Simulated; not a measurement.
# Ni5Zn, PBE: a self-consistent calculation at fixed positions

Program: an electronic-structure code (development build), plane waves with its own PAW datasets. The cell is a known structure type with other elements put in, then strained and with its atoms displaced. It was generated, and needn't be a real material.

## Input

Lengths are in Å, energies in eV and positions fractional. Keys for the starting density, mixing and convergence are left out.

```yaml
crystal:
  lattice:
    - [2.455593, 3.872044, -0.079554]
    - [-2.306669, 3.786062, -0.003878]
    - [-0.060464, -0.038487, 3.565704]
  atoms:
    - { symbol: Ni, position: [0.333307, 0.320775, 0.996731] }
    - { symbol: Ni, position: [0.669533, 0.660196, 0.995076] }
    - { symbol: Zn, position: [0.000455, 0.990805, 0.007094] }
    - { symbol: Ni, position: [0.501453, 0.495107, 0.508092] }
    - { symbol: Ni, position: [0.510601, 0.990712, 0.500073] }
    - { symbol: Ni, position: [0.002222, 0.503274, 0.497912] }
kpoints:
  mp_grid: { grid: [5, 5, 5], shift: [0.5, 0.0, 0.0] }
magnetization:
  spin_polarized: false
scf:
  occupations: { method: fermi_dirac }
  lower_state_search: "off"
hamiltonian:
  pseudopotentials: { kind: paw }
  xc: pbe
basis:
  ecutwfc: 420
```

## Result

- Free energy: -32515.2415 eV per cell, -5419.2069 eV per atom (its zero depends on the PAW datasets)
- Energy extrapolated to zero smearing: -32515.1207 eV per cell
- Valence electrons: 102
- k-points at the start of the run: 63
- Spin: not polarised

Electrons near each atom are the smooth valence density's integral over a sphere (radii in Å: Ni 1.38, Zn 1.40). The spheres may overlap, only waves up to 11 Å⁻¹ are summed, and the values aren't ionic charges.

| Atom | Electrons |
|---|---|
| Ni 1 | 18.45 |
| Ni 2 | 18.51 |
| Zn 3 | 11.22 |
| Ni 4 | 18.62 |
| Ni 5 | 18.48 |
| Ni 6 | 18.30 |

Long-wave Fourier components of the smooth valence density, as its integral over the cell times exp(-iG·r), in electrons:

| h k l | d, Å | Re | Im |
|---|---|---|---|
| 1 0 0 | 4.109 | -20.7 | 1.05 |
| 0 1 0 | 3.975 | -20.3 | 0.41 |
| 1 1 0 | 3.826 | -21.3 | 0.69 |
| 0 0 1 | 3.564 | -5.46 | 0.91 |
| 1 0 -1 | 2.746 | 8.27 | 0.81 |
| 0 1 1 | 2.675 | 8.23 | -2.06 |
| 1 0 1 | 2.642 | 7.82 | -2.19 |
| 1 1 -1 | 2.635 | 7.03 | -1.18 |
| 0 1 -1 | 2.632 | 8.25 | 0.24 |
| 1 1 1 | 2.581 | 7.21 | -0.93 |
| 1 -1 0 | 2.379 | 19.2 | -1.14 |
| 2 1 0 | 2.284 | 18.5 | 0.89 |
| 1 2 0 | 2.214 | 18.0 | 1.48 |
| 2 0 0 | 2.055 | 27.4 | -1.75 |

This state isn't known to be the ground state.
